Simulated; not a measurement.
# NdBe2Ru3, HSE06: a self-consistent calculation at fixed positions

Program: an electronic-structure code (development build), plane waves with its own PAW datasets. The cell is a known structure type with other elements put in, at an estimated volume. It was generated, and needn't be a real material.

## Input

Lengths are in Å, energies in eV and positions fractional. Keys for the starting density, mixing and convergence are left out.

```yaml
crystal:
  lattice:
    - [5.590051, 0.0, 0.0]
    - [-2.795026, 4.841128, 0.0]
    - [0.0, 0.0, 3.038291]
  atoms:
    - { symbol: Nd, position: [0.0, 0.0, 0.0] }
    - { symbol: Be, position: [0.3333, 0.6667, 0.0] }
    - { symbol: Be, position: [0.6666, 0.3333, 0.0] }
    - { symbol: Ru, position: [0.5, 0.0, 0.5] }
    - { symbol: Ru, position: [0.5, 0.5, 0.5] }
    - { symbol: Ru, position: [0.0, 0.5, 0.5] }
kpoints:
  mp_grid: { grid: [2, 2, 4], shift: [0, 0, 0] }
magnetization:
  spin_polarized: false
scf:
  occupations: { method: gaussian, width: 0.1674 }
hamiltonian:
  pseudopotentials: { kind: paw }
  xc: hse06
basis:
  ecutwfc: 420
```

## Result

The hybrid ran on the mesh above. Its free energy and density were then corrected to a 4×4×6 mesh, by adding the change that a PBE run showed between the two meshes.

- Free energy: -25157.9493 eV per cell, -4192.9915 eV per atom (its zero depends on the PAW datasets)
- Valence electrons: 66
- Spin: not polarised

Electrons near each atom are the smooth valence density's integral over a sphere (radii in Å: Nd 1.40, Be 1.31, Ru 1.40). The spheres may overlap, only waves up to 11 Å⁻¹ are summed, and the values aren't ionic charges.

| Atom | Electrons |
|---|---|
| Nd 1 | 11.54 |
| Be 2 | 3.10 |
| Be 3 | 3.10 |
| Ru 4 | 15.43 |
| Ru 5 | 15.43 |
| Ru 6 | 15.43 |

Long-wave Fourier components of the smooth valence density, as its integral over the cell times exp(-iG·r), in electrons:

| h k l | d, Å | Re | Im |
|---|---|---|---|
| 0 1 0 | 4.841 | -4.35 | 0.00 |
| 1 0 0 | 4.841 | -4.35 | 0.00 |
| 1 -1 0 | 4.841 | -4.35 | 0.00 |
| 0 0 1 | 3.038 | -21.4 | 0.00 |
| 1 1 0 | 2.795 | -2.20 | 0.00 |
| 1 -2 0 | 2.795 | -2.20 | 0.00 |
| 2 -1 0 | 2.795 | -2.20 | 0.00 |
| 0 1 1 | 2.574 | 13.0 | 0.00 |
| 0 1 -1 | 2.574 | 13.0 | 0.00 |
| 1 0 1 | 2.574 | 13.0 | 0.00 |
| 1 0 -1 | 2.574 | 13.0 | 0.00 |
| 1 -1 1 | 2.574 | 13.0 | 0.00 |
| 1 -1 -1 | 2.574 | 13.0 | 0.00 |
| 0 2 0 | 2.421 | 27.1 | 0.00 |

A later search on this cell and these settings reached a lower state, so the state above isn't the ground state.
